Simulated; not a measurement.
# LaB2Co3, PBE: a self-consistent calculation at fixed positions

Program: an electronic-structure code (development build), plane waves with its own PAW datasets. The cell is a known structure type with other elements put in, then strained and with its atoms displaced. It was generated, and needn't be a real material.

## Input

Lengths are in Å, energies in eV and positions fractional. Keys for the starting density, mixing and convergence are left out.

```yaml
crystal:
  lattice:
    - [5.172342, 2.4e-05, -4.7e-05]
    - [-2.58615, 4.479445, 0.000253]
    - [-2.9e-05, 0.000162, 3.165606]
  atoms:
    - { symbol: La, position: [0.98499, 0.969191, 0.964787] }
    - { symbol: B, position: [0.32407, 0.650161, 0.988622] }
    - { symbol: B, position: [0.63965, 0.277054, 0.000305] }
    - { symbol: Co, position: [0.553343, 0.02573, 0.492568] }
    - { symbol: Co, position: [0.493271, 0.520793, 0.489981] }
    - { symbol: Co, position: [0.984909, 0.549349, 0.553319] }
kpoints:
  mp_grid: { grid: [4, 4, 6], shift: [0.0, 0.0, 0.0] }
magnetization:
  spin_polarized: false
scf:
  occupations: { method: fermi_dirac }
  lower_state_search: "off"
hamiltonian:
  pseudopotentials: { kind: paw }
  xc: pbe
basis:
  ecutwfc: 420
```

## Result

- Free energy: -21941.3971 eV per cell, -3656.8995 eV per atom (its zero depends on the PAW datasets)
- Energy extrapolated to zero smearing: -21941.3365 eV per cell
- Valence electrons: 68
- k-points at the start of the run: 52
- Spin: not polarised

Electrons near each atom are the smooth valence density's integral over a sphere (radii in Å: La 1.40, B 1.15, Co 1.39). The spheres may overlap, only waves up to 11 Å⁻¹ are summed, and the values aren't ionic charges.

| Atom | Electrons |
|---|---|
| La 1 | 8.53 |
| B 2 | 2.80 |
| B 3 | 2.93 |
| Co 4 | 17.28 |
| Co 5 | 17.05 |
| Co 6 | 17.10 |

Long-wave Fourier components of the smooth valence density, as its integral over the cell times exp(-iG·r), in electrons:

| h k l | d, Å | Re | Im |
|---|---|---|---|
| 0 1 0 | 4.479 | -9.03 | 4.99 |
| 1 0 0 | 4.479 | -9.50 | 6.02 |
| 1 -1 0 | 4.479 | -9.13 | -1.12 |
| 0 0 1 | 3.166 | -30.8 | 3.96 |
| 1 1 0 | 2.586 | -5.29 | 8.61 |
| 1 -2 0 | 2.586 | -9.24 | 2.57 |
| 2 -1 0 | 2.586 | -6.43 | -13.7 |
| 0 1 1 | 2.585 | 11.2 | -5.50 |
| 1 -1 -1 | 2.585 | 10.1 | 3.25 |
| 1 0 1 | 2.585 | 13.2 | 1.48 |
| 1 0 -1 | 2.585 | 13.6 | -9.92 |
| 1 -1 1 | 2.585 | 13.6 | -2.94 |
| 0 1 -1 | 2.585 | 13.9 | 0.26 |
| 0 2 0 | 2.240 | 29.5 | -11.9 |

This state isn't known to be the ground state.
